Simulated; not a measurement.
# Cm2O4, r2SCAN: a self-consistent calculation at fixed positions

Program: an electronic-structure code (development build), plane waves with its own PAW datasets. The cell is a known structure type with other elements put in, at an estimated volume. It was generated, and needn't be a real material.

## Input

Lengths are in Å, energies in eV and positions fractional. Keys for the starting density, mixing and convergence are left out.

```yaml
crystal:
  lattice:
    - [2.66485967, 2.66485967, 0.0]
    - [-2.66485967, 2.66485967, 0.0]
    - [0.0, 0.0, 5.32971934]
  atoms:
    - { symbol: Cm, position: [0.0, 0.0, 0.0], spin: 6.0 }
    - { symbol: Cm, position: [0.5, 0.5, 0.5], spin: 6.0 }
    - { symbol: O, position: [0.5, 0.0, 0.25] }
    - { symbol: O, position: [0.0, 0.5, 0.75] }
    - { symbol: O, position: [0.5, 0.0, 0.75] }
    - { symbol: O, position: [0.0, 0.5, 0.25] }
kpoints:
  mp_grid: { grid: [5, 5, 4], shift: [0.5, 0.5, 0.0] }
magnetization:
  spin_polarized: true
scf:
  occupations: { method: fermi_dirac }
hamiltonian:
  pseudopotentials: { kind: paw }
  xc: r2scan
basis:
  ecutwfc: 500
```

## Result

- Free energy: -34680.8225 eV per cell, -5780.1371 eV per atom (its zero depends on the PAW datasets)
- Energy extrapolated to zero smearing: -34680.7629 eV per cell
- Valence electrons: 60
- k-points at the start of the run: 18
- Spin: collinear
- Total spin moment of the cell: about 12.0 μB

Electrons near each atom are the smooth valence density's integral over a sphere (radii in Å: Cm 1.40, O 0.95). The spheres may overlap, only waves up to 11 Å⁻¹ are summed, and the values aren't ionic charges. The spin moments are the program's own, from other spheres that don't overlap.

| Atom | Electrons | Spin moment, μB |
|---|---|---|
| Cm 1 | 15.50 | 5.83 |
| Cm 2 | 15.50 | 5.83 |
| O 3 | 5.75 | -0.15 |
| O 4 | 5.75 | -0.15 |
| O 5 | 5.75 | -0.15 |
| O 6 | 5.75 | -0.15 |

Long-wave Fourier components of the smooth valence density, as its integral over the cell times exp(-iG·r), in electrons:

| h k l | d, Å | Re | Im |
|---|---|---|---|
| 0 1 1 | 3.077 | 19.6 | 0.00 |
| 0 1 -1 | 3.077 | 19.6 | 0.00 |
| 1 0 1 | 3.077 | 19.6 | 0.00 |
| 1 0 -1 | 3.077 | 19.6 | 0.00 |
| 0 0 2 | 2.665 | -0.04 | 0.00 |
| 1 1 0 | 2.665 | -0.04 | 0.00 |
| 1 -1 0 | 2.665 | -0.04 | 0.00 |
| 0 2 0 | 1.884 | 20.7 | 0.00 |
| 1 1 2 | 1.884 | 20.7 | 0.00 |
| 1 1 -2 | 1.884 | 20.7 | 0.00 |
| 1 -1 2 | 1.884 | 20.7 | 0.00 |
| 1 -1 -2 | 1.884 | 20.7 | 0.00 |
| 2 0 0 | 1.884 | 20.7 | 0.00 |
| 0 1 3 | 1.607 | 6.54 | 0.00 |

This state isn't known to be the ground state. An open f shell has many self-consistent states, and a run often ends in a higher one.
